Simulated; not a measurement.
# TlS2Cr, r2SCAN with spin-orbit coupling: a self-consistent calculation at fixed positions

Program: an electronic-structure code (development build), plane waves with its own PAW datasets. The cell is strained, with displaced atoms. It was generated, and needn't be a real material.

## Input

Lengths are in Å, energies in eV and positions fractional. Keys for the starting density, mixing and convergence are left out.

```yaml
crystal:
  lattice:
    - [3.491284, 0.052867, 0.019355]
    - [-1.699858, 2.982853, 0.023832]
    - [-1.690409, 1.056568, 7.050391]
  atoms:
    - { symbol: Tl, position: [0.182004, 0.811863, 0.516606] }
    - { symbol: S, position: [0.414516, 0.639512, 0.176994] }
    - { symbol: Cr, position: [0.007643, 0.978612, 0.005808] }
    - { symbol: S, position: [0.571944, 0.374995, 0.823127] }
kpoints:
  mp_grid: { grid: [6, 6, 3], shift: [0.0, 0.0, 0.0] }
magnetization:
  noncollinear: true
  spin_orbit: true
scf:
  occupations: { method: fermi_dirac, width: 0.0162 }
hamiltonian:
  pseudopotentials: { kind: paw_fr }
  xc: r2scan
basis:
  ecutwfc: 500
```

## Result

- Free energy: -16619.3951 eV per cell, -4154.8488 eV per atom (its zero depends on the PAW datasets)
- Energy extrapolated to zero smearing: -16619.3912 eV per cell
- Valence electrons: 39
- k-points at the start of the run: 56
- Spin: spinor wavefunctions, with every site's spin moment under 0.01 μB

Electrons near each atom are the smooth valence density's integral over a sphere (radii in Å: Tl 1.40, S 1.32, Cr 1.40). The spheres may overlap, only waves up to 11 Å⁻¹ are summed, and the values aren't ionic charges.

| Atom | Electrons |
|---|---|
| Tl 1 | 11.25 |
| S 2 | 5.49 |
| Cr 3 | 13.66 |
| S 4 | 5.49 |

Long-wave Fourier components of the smooth valence density, as the integral over the cell of the density times exp(-iG·r), in electrons:

| h k l | d, Å | Re | Im |
|---|---|---|---|
| 0 0 1 | 7.047 | 6.14 | 0.70 |
| 0 0 2 | 3.524 | 14.0 | -2.40 |
| 1 0 0 | 3.036 | 7.59 | -7.06 |
| 0 1 0 | 2.969 | 8.33 | 7.77 |
| 1 -1 -1 | 2.951 | 9.37 | 3.70 |
| 1 0 -1 | 2.922 | 5.95 | 5.71 |
| 0 1 1 | 2.910 | 7.80 | -5.08 |
| 1 -1 0 | 2.867 | 5.62 | -6.39 |
| 1 0 1 | 2.672 | 3.23 | 4.85 |
| 1 -1 -2 | 2.598 | 1.75 | -6.29 |
| 0 1 -1 | 2.590 | 2.91 | -3.95 |
| 0 1 2 | 2.477 | 14.6 | 4.90 |
| 1 0 -2 | 2.454 | 14.2 | -4.05 |
| 1 -1 1 | 2.434 | 15.0 | 2.04 |

A later search on this cell and these settings reached a lower state, so the state above isn't the ground state.
